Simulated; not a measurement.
# Li6As2, a composed functional: a self-consistent calculation at fixed positions

Program: an electronic-structure code (development build), plane waves with its own PAW datasets. The cell is a known structure type with other elements put in, at an estimated volume. It was generated, and needn't be a real material.

## Input

Lengths are in Å, energies in eV and positions fractional. Keys for the starting density, mixing and convergence are left out.

```yaml
crystal:
  lattice:
    - [4.384545, 0.0, 0.0]
    - [-2.192272, 3.797132, 0.0]
    - [0.0, 0.0, 7.835277]
  atoms:
    - { symbol: Li, position: [0.0, 0.0, 0.25] }
    - { symbol: Li, position: [0.0, 0.0, 0.75] }
    - { symbol: Li, position: [0.3333, 0.6667, 0.5839] }
    - { symbol: Li, position: [0.6666, 0.3333, 0.0839] }
    - { symbol: Li, position: [0.3333, 0.6667, 0.9161] }
    - { symbol: Li, position: [0.6667, 0.3334, 0.4161] }
    - { symbol: As, position: [0.3333, 0.6667, 0.25] }
    - { symbol: As, position: [0.6666, 0.3333, 0.75] }
kpoints:
  mp_grid: { grid: [5, 5, 3], shift: [0.0, 0.0, 0.5] }
magnetization:
  spin_polarized: false
scf:
  occupations: { method: gaussian, width: 0.1136 }
  lower_state_search: "off"
hamiltonian:
  pseudopotentials: { kind: paw }
  xc: { exchange: { pbe: 0.23, rpw86: 0.77 }, correlation: vwn5 }
basis:
  ecutwfc: 420
```

## Result

- Free energy: -11093.5924 eV per cell, -1386.6990 eV per atom (its zero depends on the PAW datasets)
- Energy extrapolated to zero smearing: -11093.5924 eV per cell
- Valence electrons: 48
- k-points at the start of the run: 38
- Spin: not polarised

Electrons near each atom are the smooth valence density's integral over a sphere (radii in Å: Li 1.40, As 1.40). The spheres may overlap, only waves up to 11 Å⁻¹ are summed, and the values aren't ionic charges.

| Atom | Electrons |
|---|---|
| Li 1 | 2.84 |
| Li 2 | 2.84 |
| Li 3 | 2.66 |
| Li 4 | 2.66 |
| Li 5 | 2.66 |
| Li 6 | 2.66 |
| As 7 | 14.23 |
| As 8 | 14.23 |

Long-wave Fourier components of the smooth valence density, as its integral over the cell times exp(-iG·r), in electrons:

| h k l | d, Å | Re | Im |
|---|---|---|---|
| 0 0 2 | 3.918 | -24.0 | 0.00 |
| 0 1 0 | 3.797 | -11.8 | 0.00 |
| 1 0 0 | 3.797 | -11.8 | 0.00 |
| 1 -1 0 | 3.797 | -11.8 | -0.01 |
| 0 1 1 | 3.417 | 15.7 | 0.00 |
| 0 1 -1 | 3.417 | -15.7 | 0.00 |
| 1 0 1 | 3.417 | -15.7 | -0.01 |
| 1 0 -1 | 3.417 | 15.7 | 0.00 |
| 1 -1 1 | 3.417 | 15.7 | 0.00 |
| 1 -1 -1 | 3.417 | -15.7 | 0.00 |
| 0 1 2 | 2.727 | 4.09 | 0.00 |
| 0 1 -2 | 2.727 | 4.09 | 0.00 |
| 1 0 2 | 2.727 | 4.09 | 0.00 |
| 1 0 -2 | 2.727 | 4.09 | 0.00 |

This state isn't known to be the ground state.
